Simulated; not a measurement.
# Li4Ge2Ba2, PBE: a self-consistent calculation at fixed positions

Program: an electronic-structure code (development build), plane waves with its own PAW datasets. The cell is a known structure type with other elements put in, then strained and with its atoms displaced. It was generated, and needn't be a real material.

## Input

Lengths are in Å, energies in eV and positions fractional. Keys for the starting density, mixing and convergence are left out.

```yaml
crystal:
  lattice:
    - [4.849819, -0.026433, 0.06306]
    - [-0.037642, 7.015599, -0.082018]
    - [0.083149, -0.075943, 6.316151]
  atoms:
    - { symbol: Li, position: [0.004978, 0.286016, 0.605052] }
    - { symbol: Li, position: [0.046257, 0.754734, 0.628723] }
    - { symbol: Li, position: [0.471747, 0.204808, 0.421461] }
    - { symbol: Li, position: [0.55133, 0.80233, 0.417467] }
    - { symbol: Ge, position: [0.010676, 0.439549, 0.322372] }
    - { symbol: Ge, position: [0.514972, 0.977057, 0.660358] }
    - { symbol: Ba, position: [0.010412, 0.979456, 0.104213] }
    - { symbol: Ba, position: [0.502121, 0.472184, 0.988906] }
kpoints:
  mp_grid: { grid: [4, 3, 3], shift: [0.5, 0.0, 0.0] }
magnetization:
  spin_polarized: false
scf:
  occupations: { method: fermi_dirac }
  lower_state_search: "off"
hamiltonian:
  pseudopotentials: { kind: paw }
  xc: pbe
basis:
  ecutwfc: 420
```

## Result

- Free energy: -21308.1679 eV per cell, -2663.5210 eV per atom (its zero depends on the PAW datasets)
- Energy extrapolated to zero smearing: -21308.1341 eV per cell
- Valence electrons: 60
- k-points at the start of the run: 18
- Spin: not polarised

Electrons near each atom are the smooth valence density's integral over a sphere (radii in Å: Li 1.40, Ge 1.40, Ba 1.40). The spheres may overlap, only waves up to 11 Å⁻¹ are summed, and the values aren't ionic charges.

| Atom | Electrons |
|---|---|
| Li 1 | 2.90 |
| Li 2 | 2.55 |
| Li 3 | 2.85 |
| Li 4 | 3.19 |
| Ge 5 | 12.87 |
| Ge 6 | 12.92 |
| Ba 7 | 7.35 |
| Ba 8 | 7.37 |

Long-wave Fourier components of the smooth valence density, as the integral over the cell of the density times exp(-iG·r), in electrons:

| h k l | d, Å | Re | Im |
|---|---|---|---|
| 0 1 0 | 7.014 | 1.92 | -3.33 |
| 0 0 1 | 6.313 | -7.51 | -3.78 |
| 1 0 0 | 4.848 | -0.01 | -0.42 |
| 0 1 -1 | 4.748 | 1.67 | -14.2 |
| 0 1 1 | 4.638 | -8.69 | 15.8 |
| 1 -1 0 | 4.008 | -12.2 | 5.58 |
| 1 1 0 | 3.969 | -13.9 | -2.69 |
| 1 0 1 | 3.894 | -0.59 | -18.4 |
| 1 0 -1 | 3.798 | 1.71 | 17.7 |
| 0 2 0 | 3.507 | 19.2 | 14.1 |
| 1 -1 1 | 3.438 | 19.7 | -7.76 |
| 1 1 1 | 3.372 | 16.6 | 1.63 |
| 1 1 -1 | 3.348 | 21.2 | 3.49 |
| 1 -1 -1 | 3.331 | 15.6 | -2.17 |

This state isn't known to be the ground state.
